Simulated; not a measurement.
# Eu2Mn2As2F2, PBE: a self-consistent calculation at fixed positions

Program: an electronic-structure code (development build), plane waves with its own PAW datasets. The cell is a known structure type with other elements put in, then strained and with its atoms displaced. It was generated, and needn't be a real material.

## Input

Lengths are in Å, energies in eV and positions fractional. Keys for the starting density, mixing and convergence are left out.

```yaml
crystal:
  lattice:
    - [4.180453, 0.038343, -0.04775]
    - [0.038343, 4.11226, -0.021875]
    - [-0.106074, -0.048593, 9.062076]
  atoms:
    - { symbol: Eu, position: [0.516253, 0.996105, 0.164972] }
    - { symbol: Eu, position: [0.016731, 0.494158, 0.816458] }
    - { symbol: Mn, position: [7.4e-05, 0.969207, 0.502402] }
    - { symbol: Mn, position: [0.45835, 0.467761, 0.488542] }
    - { symbol: As, position: [0.014097, 0.535848, 0.369322] }
    - { symbol: As, position: [0.478174, 0.009161, 0.646976] }
    - { symbol: F, position: [0.001374, 0.008243, 0.997089] }
    - { symbol: F, position: [0.509463, 0.505559, 0.006534] }
kpoints:
  mp_grid: { grid: [4, 5, 2], shift: [0.0, 0.5, 0.5] }
magnetization:
  spin_polarized: false
scf:
  occupations: { method: fermi_dirac }
  lower_state_search: "off"
hamiltonian:
  pseudopotentials: { kind: paw }
  xc: pbe
basis:
  ecutwfc: 420
```

## Result

- Free energy: -36653.0424 eV per cell, -4581.6303 eV per atom (its zero depends on the PAW datasets)
- Energy extrapolated to zero smearing: -36652.0606 eV per cell
- Valence electrons: 108
- k-points at the start of the run: 20
- Spin: not polarised

Electrons near each atom are the smooth valence density's integral over a sphere (radii in Å: Eu 1.40, Mn 1.40, As 1.40, F 0.96). The spheres may overlap, only waves up to 11 Å⁻¹ are summed, and the values aren't ionic charges.

| Atom | Electrons |
|---|---|
| Eu 1 | 14.63 |
| Eu 2 | 14.64 |
| Mn 3 | 14.78 |
| Mn 4 | 14.76 |
| As 5 | 14.59 |
| As 6 | 14.27 |
| F 7 | 6.68 |
| F 8 | 6.69 |

Long-wave Fourier components of the smooth valence density, as its integral over the cell times exp(-iG·r), in electrons:

| h k l | d, Å | Re | Im |
|---|---|---|---|
| 0 0 1 | 9.060 | -19.1 | 0.82 |
| 0 0 2 | 4.530 | 18.7 | -0.14 |
| 1 0 0 | 4.179 | 0.48 | -5.64 |
| 0 1 0 | 4.112 | 0.32 | 1.62 |
| 1 0 -1 | 3.828 | -5.04 | 0.93 |
| 1 0 1 | 3.762 | -0.12 | 9.29 |
| 0 1 -1 | 3.759 | -0.97 | 0.23 |
| 0 1 1 | 3.729 | 4.68 | -2.96 |
| 1 0 -2 | 3.107 | -0.95 | -36.7 |
| 0 1 -2 | 3.060 | 1.86 | 36.6 |
| 1 0 2 | 3.037 | 2.32 | 32.5 |
| 0 1 2 | 3.029 | -2.04 | -36.4 |
| 0 0 3 | 3.020 | -11.2 | -8.21 |
| 1 1 0 | 2.958 | -8.27 | 9.55 |

This state isn't known to be the ground state.
